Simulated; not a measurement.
# Pb2Pd2O4, r2SCAN with spin-orbit coupling: a self-consistent calculation at fixed positions

Program: an electronic-structure code (development build), plane waves with its own PAW datasets. The cell is strained, with displaced atoms. It was generated, and needn't be a real material.

## Input

Lengths are in Å, energies in eV and positions fractional. Keys for the starting density, mixing and convergence are left out.

```yaml
crystal:
  lattice:
    - [0.019266, -0.025551, 4.739411]
    - [4.508377, -2.550052, 2.404238]
    - [4.621195, 2.778775, -2.365127]
  atoms:
    - { symbol: Pb, position: [0.019277, 0.767629, 0.254338] }
    - { symbol: Pb, position: [0.972038, 0.258154, 0.779714] }
    - { symbol: Pd, position: [0.525041, 0.981403, 0.5141], spin: 1, spin_axis: [0.78482, 0.47192, -0.40167] }
    - { symbol: Pd, position: [0.496873, 0.507355, 0.012031], spin: 1, spin_axis: [0.78482, 0.47192, -0.40167] }
    - { symbol: O, position: [0.949849, 0.394606, 0.339352] }
    - { symbol: O, position: [0.51081, 0.121853, 0.156206] }
    - { symbol: O, position: [0.984748, 0.634241, 0.626249] }
    - { symbol: O, position: [0.524007, 0.839118, 0.861282] }
kpoints:
  mp_grid: { grid: [5, 4, 4], shift: [0.0, 0.0, 0.0] }
magnetization:
  noncollinear: true
  spin_orbit: true
scf:
  occupations: { method: fermi_dirac, width: 0.0256 }
hamiltonian:
  pseudopotentials: { kind: paw_fr }
  xc: r2scan
basis:
  ecutwfc: 500
```

## Result

- Free energy: -40001.3531 eV per cell, -5000.1691 eV per atom (its zero depends on the PAW datasets)
- Energy extrapolated to zero smearing: -40001.3527 eV per cell
- Valence electrons: 88
- k-points at the start of the run: 80
- Spin: spinor wavefunctions, with every site's spin moment under 0.01 μB

Electrons near each atom are the smooth valence density's integral over a sphere (radii in Å: Pb 1.40, Pd 1.40, O 0.95). The spheres may overlap, only waves up to 11 Å⁻¹ are summed, and the values aren't ionic charges.

| Atom | Electrons |
|---|---|
| Pb 1 | 12.18 |
| Pb 2 | 12.06 |
| Pd 3 | 17.60 |
| Pd 4 | 17.61 |
| O 5 | 5.68 |
| O 6 | 5.75 |
| O 7 | 5.76 |
| O 8 | 5.70 |

Long-wave Fourier components of the smooth valence density, as the integral over the cell of the density times exp(-iG·r), in electrons:

| h k l | d, Å | Re | Im |
|---|---|---|---|
| 0 0 1 | 4.684 | 1.46 | -1.09 |
| 0 1 1 | 4.560 | -12.4 | -2.60 |
| 0 1 0 | 4.485 | -0.54 | 3.85 |
| 1 1 0 | 4.220 | -9.90 | -0.90 |
| 1 0 -1 | 4.190 | -8.51 | -2.07 |
| 1 1 -1 | 3.552 | 9.24 | -0.21 |
| 1 0 0 | 3.512 | -8.78 | 5.23 |
| 1 0 -2 | 2.840 | -33.3 | -5.22 |
| 1 1 1 | 2.838 | 35.9 | -5.17 |
| 1 2 0 | 2.767 | -33.9 | 1.91 |
| 1 -1 -1 | 2.731 | 36.6 | 1.90 |
| 0 1 2 | 2.696 | 1.03 | 1.65 |
| 0 1 -1 | 2.649 | -17.8 | -2.97 |
| 0 2 1 | 2.582 | -1.50 | -4.85 |

This state isn't known to be the ground state.
